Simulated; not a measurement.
# VZn3, a composed functional: a self-consistent calculation at fixed positions

Program: an electronic-structure code (development build), plane waves with its own PAW datasets. The cell matches entry 1527225 of the Crystallography Open Database, at 1.016 times its volume per atom.

## Input

Lengths are in Å, energies in eV and positions fractional. Keys for the starting density, mixing and convergence are left out.

```yaml
crystal:
  lattice:
    - [3.868237, 0.0, 0.0]
    - [0.0, 3.868237, 0.0]
    - [0.0, 0.0, 3.868237]
  atoms:
    - { symbol: V, position: [0.0, 0.0, 0.0] }
    - { symbol: Zn, position: [0.0, 0.5, 0.5] }
    - { symbol: Zn, position: [0.5, 0.0, 0.5] }
    - { symbol: Zn, position: [0.5, 0.5, 0.0] }
kpoints:
  mp_grid: { grid: [5, 5, 5], shift: [0.5, 0.5, 0.5] }
magnetization:
  spin_polarized: false
scf:
  occupations: { method: fermi_dirac }
  lower_state_search: "off"
hamiltonian:
  pseudopotentials: { kind: paw }
  xc: { exchange: r2scan, correlation: pbesol }
basis:
  ecutwfc: 500
```

## Result

- Free energy: -12912.5524 eV per cell, -3228.1381 eV per atom (its zero depends on the PAW datasets)
- Energy extrapolated to zero smearing: -12912.5183 eV per cell
- Valence electrons: 49
- k-points at the start of the run: 10
- Spin: not polarised

Electrons near each atom are the smooth valence density's integral over a sphere (radii in Å: V 1.40, Zn 1.40). The spheres may overlap, only waves up to 11 Å⁻¹ are summed, and the values aren't ionic charges.

| Atom | Electrons |
|---|---|
| V 1 | 12.03 |
| Zn 2 | 11.49 |
| Zn 3 | 11.49 |
| Zn 4 | 11.49 |

Long-wave Fourier components of the smooth valence density, as its integral over the cell times exp(-iG·r), in electrons:

| h k l | d, Å | Re | Im |
|---|---|---|---|
| 0 0 1 | 3.868 | 0.23 | 0.00 |
| 0 1 0 | 3.868 | 0.23 | 0.00 |
| 1 0 0 | 3.868 | 0.23 | 0.00 |
| 0 1 1 | 2.735 | -0.35 | 0.00 |
| 0 1 -1 | 2.735 | -0.35 | 0.00 |
| 1 0 1 | 2.735 | -0.35 | 0.00 |
| 1 0 -1 | 2.735 | -0.35 | 0.00 |
| 1 1 0 | 2.735 | -0.35 | 0.00 |
| 1 -1 0 | 2.735 | -0.35 | 0.00 |
| 1 1 1 | 2.233 | 27.2 | 0.00 |
| 1 1 -1 | 2.233 | 27.2 | 0.00 |
| 1 -1 1 | 2.233 | 27.2 | 0.00 |
| 1 -1 -1 | 2.233 | 27.2 | 0.00 |
| 0 0 2 | 1.934 | 24.0 | 0.00 |

This state isn't known to be the ground state.
